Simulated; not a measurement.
# I4, a composed functional: a self-consistent calculation at fixed positions

Program: an electronic-structure code (development build), plane waves with its own PAW datasets. The cell is strained, with displaced atoms. It was generated, and needn't be a real material.

## Input

Lengths are in Å, energies in eV and positions fractional. Keys for the starting density, mixing and convergence are left out.

```yaml
crystal:
  lattice:
    - [2.776204, 1.883301, -0.091433]
    - [2.891339, -2.052046, -0.019569]
    - [0.17433, 0.165417, -8.760222]
  atoms:
    - { symbol: I, position: [0.297004, 0.819525, 0.874853] }
    - { symbol: I, position: [0.274329, 0.668783, 0.375603] }
    - { symbol: I, position: [0.783035, 0.174824, 0.13524] }
    - { symbol: I, position: [0.680812, 0.289451, 0.602805] }
kpoints:
  mp_grid: { grid: [6, 5, 2], shift: [0.0, 0.0, 0.5] }
magnetization:
  spin_polarized: false
scf:
  occupations: { method: cold, width: 0.0243 }
  lower_state_search: "off"
hamiltonian:
  pseudopotentials: { kind: paw }
  xc:
    exchange: { pbe: { weight: 1.0, kappa: 0.875, mu: 0.2049 } }
    correlation: { pbe: { weight: 1.0, beta: 0.0568 } }
basis:
  ecutwfc: 420
```

## Result

- Free energy: -30016.5708 eV per cell, -7504.1427 eV per atom (its zero depends on the PAW datasets)
- Energy extrapolated to zero smearing: -30016.5707 eV per cell
- Valence electrons: 68
- k-points at the start of the run: 30
- Spin: not polarised

Electrons near each atom are the smooth valence density's integral over a sphere (radii in Å: I 1.40). The spheres may overlap, only waves up to 11 Å⁻¹ are summed, and the values aren't ionic charges.

| Atom | Electrons |
|---|---|
| I 1 | 15.17 |
| I 2 | 15.29 |
| I 3 | 15.22 |
| I 4 | 15.26 |

Long-wave Fourier components of the smooth valence density, as its integral over the cell times exp(-iG·r), in electrons:

| h k l | d, Å | Re | Im |
|---|---|---|---|
| 0 0 1 | 8.750 | -2.20 | -2.28 |
| 0 0 2 | 4.375 | 1.98 | 0.61 |
| 0 1 0 | 3.321 | 1.57 | -0.91 |
| 1 0 0 | 3.139 | -6.87 | -0.63 |
| 0 1 -1 | 3.114 | 13.0 | 0.57 |
| 0 1 1 | 3.096 | 10.6 | 3.75 |
| 1 0 1 | 3.007 | 5.53 | -5.67 |
| 0 0 3 | 2.917 | -4.80 | 3.64 |
| 1 0 -1 | 2.905 | 1.93 | 4.43 |
| 1 1 0 | 2.828 | 34.4 | 1.19 |
| 1 1 1 | 2.724 | 4.75 | -8.81 |
| 1 1 -1 | 2.659 | -9.75 | -3.88 |
| 0 1 -2 | 2.657 | 31.3 | 1.20 |
| 0 1 2 | 2.634 | -33.4 | -3.82 |

This state isn't known to be the ground state.
